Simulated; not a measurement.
# Dy2Br12Li2Rb4, r2SCAN: a self-consistent calculation at fixed positions

Program: an electronic-structure code (development build), plane waves with its own PAW datasets. The cell is strained, with displaced atoms. It was generated, and needn't be a real material.

## Input

Lengths are in Å, energies in eV and positions fractional. Keys for the starting density, mixing and convergence are left out.

```yaml
crystal:
  lattice:
    - [-3.575988, 11.412838, 5.10417]
    - [7.654465, 0.064562, 0.215509]
    - [3.705111, 4.015874, -5.457059]
  atoms:
    - { symbol: Dy, position: [0.995646, 0.989132, 0.00098], spin: 5.0 }
    - { symbol: Dy, position: [0.494854, 0.005, 0.515921], spin: -5.0 }
    - { symbol: Br, position: [0.12502, 0.245799, 0.639029] }
    - { symbol: Br, position: [0.628012, 0.253013, 0.110292] }
    - { symbol: Br, position: [0.376488, 0.740757, 0.865389] }
    - { symbol: Br, position: [0.878703, 0.762849, 0.368908] }
    - { symbol: Li, position: [0.251531, 0.499948, 0.246619] }
    - { symbol: Li, position: [0.750147, 0.509545, 0.733724] }
    - { symbol: Br, position: [0.12649, 0.235084, 0.144244] }
    - { symbol: Br, position: [0.61544, 0.236179, 0.639216] }
    - { symbol: Br, position: [0.127987, 0.775146, 0.124975] }
    - { symbol: Br, position: [0.632195, 0.762126, 0.632534] }
    - { symbol: Br, position: [0.379043, 0.747214, 0.37915] }
    - { symbol: Br, position: [0.869595, 0.743407, 0.871847] }
    - { symbol: Br, position: [0.363752, 0.248195, 0.365444] }
    - { symbol: Br, position: [0.865044, 0.264261, 0.869667] }
    - { symbol: Rb, position: [0.372121, 0.250294, 0.859924] }
    - { symbol: Rb, position: [0.878574, 0.2448, 0.360737] }
    - { symbol: Rb, position: [0.131575, 0.77936, 0.620056] }
    - { symbol: Rb, position: [0.614083, 0.726418, 0.15517] }
kpoints:
  mp_grid: { grid: [2, 3, 3], shift: [0.0, 0.0, 0.0] }
magnetization:
  spin_polarized: true
scf:
  occupations: { method: fermi_dirac, width: 0.1036 }
hamiltonian:
  pseudopotentials: { kind: paw }
  xc: r2scan
basis:
  ecutwfc: 500
```

## Result

- Free energy: -68312.4704 eV per cell, -3415.6235 eV per atom (its zero depends on the PAW datasets)
- Energy extrapolated to zero smearing: -68312.4679 eV per cell
- Valence electrons: 166
- k-points at the start of the run: 10
- Spin: collinear
- Total spin moment of the cell: about 0.0 μB

Electrons near each atom are the smooth valence density's integral over a sphere (radii in Å: Dy 1.40, Br 1.40, Li 1.40, Rb 1.40). The spheres may overlap, only waves up to 11 Å⁻¹ are summed, and the values aren't ionic charges. The spin moments are the program's own, from other spheres that don't overlap.

| Atom | Electrons | Spin moment, μB |
|---|---|---|
| Dy 1 | 17.76 | 4.91 |
| Dy 2 | 17.76 | -4.91 |
| Br 3 | 6.16 | 0.01 |
| Br 4 | 6.12 | -0.01 |
| Br 5 | 6.20 | 0.00 |
| Br 6 | 6.18 | 0.01 |
| Li 7 | 2.50 | 0.00 |
| Li 8 | 2.58 | 0.00 |
| Br 9 | 6.15 | 0.00 |
| Br 10 | 6.19 | 0.00 |
| Br 11 | 6.20 | 0.00 |
| Br 12 | 6.16 | 0.00 |
| Br 13 | 6.15 | -0.01 |
| Br 14 | 6.16 | 0.00 |
| Br 15 | 6.17 | 0.00 |
| Br 16 | 6.14 | 0.00 |
| Rb 17 | 7.43 | 0.00 |
| Rb 18 | 7.43 | 0.00 |
| Rb 19 | 7.43 | 0.00 |
| Rb 20 | 7.43 | 0.00 |

Long-wave Fourier components of the smooth valence density, as its integral over the cell times exp(-iG·r), in electrons:

| h k l | d, Å | Re | Im |
|---|---|---|---|
| 1 0 0 | 12.330 | -0.69 | -0.90 |
| 0 0 1 | 6.710 | -0.68 | 1.62 |
| 1 -1 0 | 6.626 | 3.02 | -3.16 |
| 0 1 1 | 6.523 | -1.39 | 1.56 |
| 1 0 1 | 6.442 | 29.7 | -1.01 |
| 0 1 0 | 6.439 | 32.2 | 0.46 |
| 2 0 0 | 6.165 | 28.4 | 2.08 |
| 1 -1 -1 | 6.104 | 26.5 | 2.32 |
| 1 1 1 | 5.479 | 32.7 | -1.66 |
| 1 0 -1 | 5.466 | 33.0 | 4.97 |
| 2 -1 0 | 5.377 | 32.8 | -2.49 |
| 1 1 0 | 5.088 | 1.82 | -1.02 |
| 2 0 1 | 5.055 | -0.59 | 0.01 |
| 2 -1 -1 | 4.803 | 1.02 | -6.00 |

This state isn't known to be the ground state. An open f shell has many self-consistent states, and a run often ends in a higher one.
